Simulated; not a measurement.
# Ag2Na2, PBE0: a self-consistent calculation at fixed positions

Program: an electronic-structure code (development build), plane waves with its own PAW datasets. The cell is a known structure type with other elements put in, at an estimated volume. It was generated, and needn't be a real material.

## Input

Lengths are in Å, energies in eV and positions fractional. Keys for the starting density, mixing and convergence are left out.

```yaml
crystal:
  lattice:
    - [0.0, 3.481322, 3.481322]
    - [3.481322, 0.0, 3.481322]
    - [3.481322, 3.481322, 0.0]
  atoms:
    - { symbol: Ag, position: [0.5, 0.5, 0.5] }
    - { symbol: Ag, position: [0.75, 0.75, 0.75] }
    - { symbol: Na, position: [0.0, 0.0, 0.0] }
    - { symbol: Na, position: [0.25, 0.25, 0.25] }
kpoints:
  mp_grid: { grid: [3, 3, 3], shift: [0, 0, 0] }
magnetization:
  spin_polarized: false
scf:
  occupations: { method: fermi_dirac }
hamiltonian:
  pseudopotentials: { kind: paw }
  xc: pbe0
basis:
  ecutwfc: 420
```

## Result

The hybrid ran on the mesh above. Its free energy and density were then corrected to a 5×5×5 mesh, by adding the change that a PBE run showed between the two meshes.

- Free energy: -18159.6604 eV per cell, -4539.9151 eV per atom (its zero depends on the PAW datasets)
- Valence electrons: 56
- k-points at the start of the run: 4
- Spin: not polarised

Electrons near each atom are the smooth valence density's integral over a sphere (radii in Å: Ag 1.40, Na 1.40). The spheres may overlap, only waves up to 11 Å⁻¹ are summed, and the values aren't ionic charges.

| Atom | Electrons |
|---|---|
| Ag 1 | 18.01 |
| Ag 2 | 18.01 |
| Na 3 | 8.35 |
| Na 4 | 8.35 |

Long-wave Fourier components of the smooth valence density, as its integral over the cell times exp(-iG·r), in electrons:

| h k l | d, Å | Re | Im |
|---|---|---|---|
| 0 1 0 | 4.020 | -7.64 | 7.64 |
| 1 0 0 | 4.020 | -7.64 | 7.64 |
| 1 1 1 | 4.020 | -7.64 | -7.64 |
| 0 0 1 | 4.020 | -7.64 | 7.64 |
| 1 2 1 | 2.462 | 33.5 | 0.00 |
| 1 -1 0 | 2.462 | 33.5 | 0.00 |
| 2 1 1 | 2.462 | 33.5 | 0.00 |
| 0 1 -1 | 2.462 | 33.5 | 0.00 |
| 1 0 -1 | 2.462 | 33.5 | 0.00 |
| 1 1 2 | 2.462 | 33.5 | 0.00 |
| 1 2 0 | 2.099 | -3.41 | -3.41 |
| 1 -1 1 | 2.099 | -3.41 | 3.41 |
| 1 -1 -1 | 2.099 | -3.41 | -3.41 |
| 2 1 0 | 2.099 | -3.41 | -3.41 |

This state isn't known to be the ground state.
